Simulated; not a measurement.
# ErMn2Sb2, PBE: a self-consistent calculation at fixed positions

Program: an electronic-structure code (development build), plane waves with its own PAW datasets. The cell is a known structure type with other elements put in, then strained and with its atoms displaced. It was generated, and needn't be a real material.

## Input

Lengths are in Å, energies in eV and positions fractional. Keys for the starting density, mixing and convergence are left out.

```yaml
crystal:
  lattice:
    - [4.565925, 0.012425, 0.021808]
    - [-2.272202, 3.937623, -0.036824]
    - [0.035876, -0.049235, 7.587495]
  atoms:
    - { symbol: Er, position: [0.009167, 0.007712, 0.003282] }
    - { symbol: Mn, position: [0.34016, 0.675387, 0.62679] }
    - { symbol: Mn, position: [0.687464, 0.32838, 0.354602] }
    - { symbol: Sb, position: [0.323677, 0.678022, 0.259388] }
    - { symbol: Sb, position: [0.642782, 0.300021, 0.737905] }
kpoints:
  mp_grid: { grid: [5, 5, 3], shift: [0.5, 0.0, 0.0] }
magnetization:
  spin_polarized: false
scf:
  occupations: { method: fermi_dirac }
  lower_state_search: "off"
hamiltonian:
  pseudopotentials: { kind: paw }
  xc: pbe
basis:
  ecutwfc: 420
```

## Result

- Free energy: -32850.8147 eV per cell, -6570.1629 eV per atom (its zero depends on the PAW datasets)
- Energy extrapolated to zero smearing: -32850.3390 eV per cell
- Valence electrons: 82
- k-points at the start of the run: 38
- Spin: not polarised

Electrons near each atom are the smooth valence density's integral over a sphere (radii in Å: Er 1.40, Mn 1.40, Sb 1.40). The spheres may overlap, only waves up to 11 Å⁻¹ are summed, and the values aren't ionic charges.

| Atom | Electrons |
|---|---|
| Er 1 | 19.88 |
| Mn 2 | 14.10 |
| Mn 3 | 14.12 |
| Sb 4 | 13.20 |
| Sb 5 | 13.16 |

Long-wave Fourier components of the smooth valence density, as its integral over the cell times exp(-iG·r), in electrons:

| h k l | d, Å | Re | Im |
|---|---|---|---|
| 0 0 1 | 7.587 | -0.04 | -1.51 |
| 1 0 0 | 3.961 | -5.73 | -1.23 |
| 0 1 0 | 3.943 | -2.25 | -1.25 |
| 1 -1 0 | 3.942 | -9.34 | 0.41 |
| 0 0 2 | 3.793 | -7.63 | -1.43 |
| 1 -1 1 | 3.519 | 27.4 | 0.38 |
| 0 1 -1 | 3.518 | 19.8 | -3.11 |
| 1 0 1 | 3.514 | 21.8 | -3.71 |
| 1 0 -1 | 3.509 | 25.0 | 2.33 |
| 0 1 1 | 3.481 | 26.3 | -0.02 |
| 1 -1 -1 | 3.477 | 22.6 | -3.24 |
| 1 -1 2 | 2.754 | 38.8 | 0.44 |
| 0 1 -2 | 2.752 | 6.12 | 2.39 |
| 1 0 2 | 2.742 | 8.35 | -0.53 |

This state isn't known to be the ground state.
